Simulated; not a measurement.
# Na2Ge2Au2, PBE: a self-consistent calculation at fixed positions

Program: an electronic-structure code (development build), plane waves with its own PAW datasets. The cell is strained, with displaced atoms. It was generated, and needn't be a real material.

## Input

Lengths are in Å, energies in eV and positions fractional. Keys for the starting density, mixing and convergence are left out.

```yaml
crystal:
  lattice:
    - [-2.178107, 3.568339, 3.718783]
    - [4.379364, 0.006383, 0.007458]
    - [2.188556, 3.577491, -3.721444]
  atoms:
    - { symbol: Na, position: [0.54483, 0.610519, 0.348029] }
    - { symbol: Na, position: [0.193082, 0.723972, 0.776879] }
    - { symbol: Ge, position: [0.679857, 0.384859, 0.973926] }
    - { symbol: Ge, position: [0.976414, 0.333072, 0.321464] }
    - { symbol: Au, position: [0.202503, 0.09166, 0.189993] }
    - { symbol: Au, position: [0.755023, 0.054574, 0.782343] }
kpoints:
  mp_grid: { grid: [4, 5, 4], shift: [0.0, 0.0, 0.0] }
magnetization:
  spin_polarized: false
scf:
  occupations: { method: fermi_dirac }
  lower_state_search: "off"
hamiltonian:
  pseudopotentials: { kind: paw }
  xc: pbe
basis:
  ecutwfc: 420
```

## Result

- Free energy: -37862.0658 eV per cell, -6310.3443 eV per atom (its zero depends on the PAW datasets)
- Energy extrapolated to zero smearing: -37862.0388 eV per cell
- Valence electrons: 84
- k-points at the start of the run: 42
- Spin: not polarised

Electrons near each atom are the smooth valence density's integral over a sphere (radii in Å: Na 1.40, Ge 1.40, Au 1.40). The spheres may overlap, only waves up to 11 Å⁻¹ are summed, and the values aren't ionic charges.

| Atom | Electrons |
|---|---|
| Na 1 | 8.42 |
| Na 2 | 8.39 |
| Ge 3 | 13.30 |
| Ge 4 | 13.23 |
| Au 5 | 17.96 |
| Au 6 | 18.02 |

Long-wave Fourier components of the smooth valence density, as its integral over the cell times exp(-iG·r), in electrons:

| h k l | d, Å | Re | Im |
|---|---|---|---|
| 0 0 1 | 5.158 | 12.6 | -6.81 |
| 1 0 0 | 5.154 | 7.17 | 8.22 |
| 0 1 0 | 3.781 | 4.38 | -17.1 |
| 1 -1 -1 | 3.769 | 6.05 | 4.44 |
| 0 1 1 | 3.739 | -8.78 | 0.72 |
| 1 -1 0 | 3.729 | -3.87 | 3.84 |
| 1 0 -1 | 3.724 | 14.4 | 10.1 |
| 1 0 1 | 3.573 | -20.2 | -0.89 |
| 1 1 0 | 2.642 | 14.8 | -14.2 |
| 0 1 -1 | 2.639 | 13.7 | -13.9 |
| 1 -1 -2 | 2.635 | 15.2 | -7.92 |
| 2 -1 -1 | 2.631 | 17.8 | -7.11 |
| 1 1 1 | 2.600 | -24.3 | 14.9 |
| 0 1 2 | 2.597 | -16.3 | -13.1 |

This state isn't known to be the ground state.
